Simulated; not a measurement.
# O6B2Tm2, LDA +U: a self-consistent calculation at fixed positions

Program: an electronic-structure code (development build), plane waves with its own PAW datasets. The cell is a known structure type with other elements put in, at an estimated volume. It was generated, and needn't be a real material.

## Input

Lengths are in Å, energies in eV and positions fractional. Keys for the starting density, mixing and convergence are left out.

```yaml
crystal:
  lattice:
    - [4.860604, 0.0, 0.0]
    - [-2.430302, 4.209408, 0.0]
    - [-2.430302, 1.403136, 5.207981]
  atoms:
    - { symbol: O, position: [0.96038, 0.75, 0.75] }
    - { symbol: O, position: [0.25, 0.46038, 0.75] }
    - { symbol: O, position: [0.53962, 0.03962, 0.75] }
    - { symbol: O, position: [0.03962, 0.25, 0.25] }
    - { symbol: O, position: [0.75, 0.53962, 0.25] }
    - { symbol: O, position: [0.46038, 0.96038, 0.25] }
    - { symbol: B, position: [0.25, 0.75, 0.75] }
    - { symbol: B, position: [0.75, 0.25, 0.25] }
    - { symbol: Tm, position: [0.0, 0.0, 0.0] }
    - { symbol: Tm, position: [0.5, 0.5, 0.5] }
kpoints:
  mp_grid: { grid: [5, 5, 4], shift: [0.5, 0.5, 0.0] }
magnetization:
  spin_polarized: true
scf:
  occupations: { method: methfessel_paxton, width: 0.1049 }
hamiltonian:
  pseudopotentials: { kind: paw }
  xc: lda
  hubbard:
    projectors: all-electron-ortho-atomic
    sites:
      - { species: Tm, l: f, u_eff: 7.22 }
      - { species: O, l: p, u_eff: 0.0 }
    v: [{ species: [Tm, O], l: [f, p], v: 0.44, r_cut: 2.604 }]
basis:
  ecutwfc: 420
```

## Result

- Free energy: -29008.4254 eV per cell, -2900.8425 eV per atom (its zero depends on the PAW datasets)
- Energy extrapolated to zero smearing: -29008.4254 eV per cell
- Valence electrons: 88
- k-points at the start of the run: 51 (the crystal's symmetry wasn't imposed)
- Spin: collinear
- Total spin moment of the cell: about 0.0 μB

Electrons near each atom are the smooth valence density's integral over a sphere (radii in Å: O 0.95, B 1.15, Tm 1.40). The spheres may overlap, only waves up to 11 Å⁻¹ are summed, and the values aren't ionic charges. The spin moments are the program's own, from other spheres that don't overlap.

| Atom | Electrons | Spin moment, μB |
|---|---|---|
| O 1 | 5.89 | 0.00 |
| O 2 | 5.89 | 0.00 |
| O 3 | 5.89 | 0.00 |
| O 4 | 5.89 | 0.00 |
| O 5 | 5.89 | 0.00 |
| O 6 | 5.89 | 0.00 |
| B 7 | 4.94 | 0.00 |
| B 8 | 4.94 | 0.00 |
| Tm 9 | 21.18 | 1.95 |
| Tm 10 | 21.18 | -1.95 |

Long-wave Fourier components of the smooth valence density, as the integral over the cell of the density times exp(-iG·r), in electrons:

| h k l | d, Å | Re | Im |
|---|---|---|---|
| 0 1 1 | 3.706 | 26.6 | 0.00 |
| 1 0 -1 | 3.706 | 26.6 | 0.00 |
| 1 -1 0 | 3.706 | 26.6 | 0.00 |
| 0 1 -1 | 2.863 | 36.9 | 0.00 |
| 1 0 1 | 2.863 | 36.9 | 0.00 |
| 1 -1 -2 | 2.863 | 37.0 | 0.00 |
| 0 0 2 | 2.604 | 2.17 | 0.00 |
| 1 1 0 | 2.430 | 18.2 | 0.00 |
| 1 -2 -1 | 2.430 | 18.2 | 0.00 |
| 2 -1 -1 | 2.430 | 18.2 | 0.00 |
| 1 -2 0 | 2.202 | -16.7 | 0.00 |
| 1 1 1 | 2.202 | -16.7 | 0.00 |
| 1 1 -1 | 2.202 | 16.7 | 0.00 |
| 1 -2 -2 | 2.202 | 16.7 | 0.00 |

This state isn't known to be the ground state. An open f shell has many self-consistent states, and a run often ends in a higher one.
